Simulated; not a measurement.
# F6CsBr, PBE: a self-consistent calculation at fixed positions

Program: an electronic-structure code (development build), plane waves with its own PAW datasets. The cell matches entry 1541189 of the Crystallography Open Database, at 0.981 times its volume per atom.

## Input

Lengths are in Å, energies in eV and positions fractional. Keys for the starting density, mixing and convergence are left out.

```yaml
crystal:
  lattice:
    - [5.193023, 0.0, 0.0]
    - [-0.587953, 5.159632, 0.0]
    - [-0.587953, -0.65876, 5.117408]
  atoms:
    - { symbol: F, position: [0.0778, 0.8089, 0.7042] }
    - { symbol: F, position: [0.7042, 0.0778, 0.8089] }
    - { symbol: F, position: [0.8089, 0.7042, 0.0778] }
    - { symbol: F, position: [0.9222, 0.1911, 0.2958] }
    - { symbol: F, position: [0.2958, 0.9222, 0.1911] }
    - { symbol: F, position: [0.1911, 0.2958, 0.9222] }
    - { symbol: Cs, position: [0.5, 0.5, 0.5] }
    - { symbol: Br, position: [0.0, 0.0, 0.0] }
kpoints:
  mp_grid: { grid: [4, 4, 4], shift: [0.0, 0.0, 0.0] }
magnetization:
  spin_polarized: false
scf:
  occupations: { method: fermi_dirac }
  lower_state_search: "off"
hamiltonian:
  pseudopotentials: { kind: paw }
  xc: pbe
basis:
  ecutwfc: 420
```

## Result

- Free energy: -13299.4813 eV per cell, -1662.4352 eV per atom (its zero depends on the PAW datasets)
- Energy extrapolated to zero smearing: -13299.4813 eV per cell
- Valence electrons: 58
- k-points at the start of the run: 14
- Spin: not polarised

Electrons near each atom are the smooth valence density's integral over a sphere (radii in Å: F 0.96, Cs 1.40, Br 1.40). The spheres may overlap, only waves up to 11 Å⁻¹ are summed, and the values aren't ionic charges.

| Atom | Electrons |
|---|---|
| F 1 | 6.69 |
| F 2 | 6.69 |
| F 3 | 6.69 |
| F 4 | 6.69 |
| F 5 | 6.69 |
| F 6 | 6.69 |
| Cs 7 | 6.70 |
| Br 8 | 7.65 |

Long-wave Fourier components of the smooth valence density, as its integral over the cell times exp(-iG·r), in electrons:

| h k l | d, Å | Re | Im |
|---|---|---|---|
| 0 0 1 | 5.117 | 11.1 | 0.00 |
| 0 1 0 | 5.117 | 11.1 | 0.00 |
| 1 0 0 | 5.117 | 11.1 | 0.00 |
| 0 1 -1 | 3.874 | 7.62 | 0.00 |
| 1 -1 0 | 3.874 | 7.62 | 0.00 |
| 1 0 -1 | 3.874 | 7.62 | 0.00 |
| 0 1 1 | 3.408 | 6.20 | 0.00 |
| 1 0 1 | 3.408 | 6.20 | 0.00 |
| 1 1 0 | 3.408 | 6.20 | 0.00 |
| 1 1 -1 | 3.089 | 4.52 | 0.00 |
| 1 -1 1 | 3.089 | 4.52 | 0.00 |
| 1 -1 -1 | 3.089 | 4.52 | 0.00 |
| 1 1 1 | 2.637 | -25.8 | 0.00 |
| 0 0 2 | 2.559 | -6.37 | 0.00 |

This state isn't known to be the ground state.
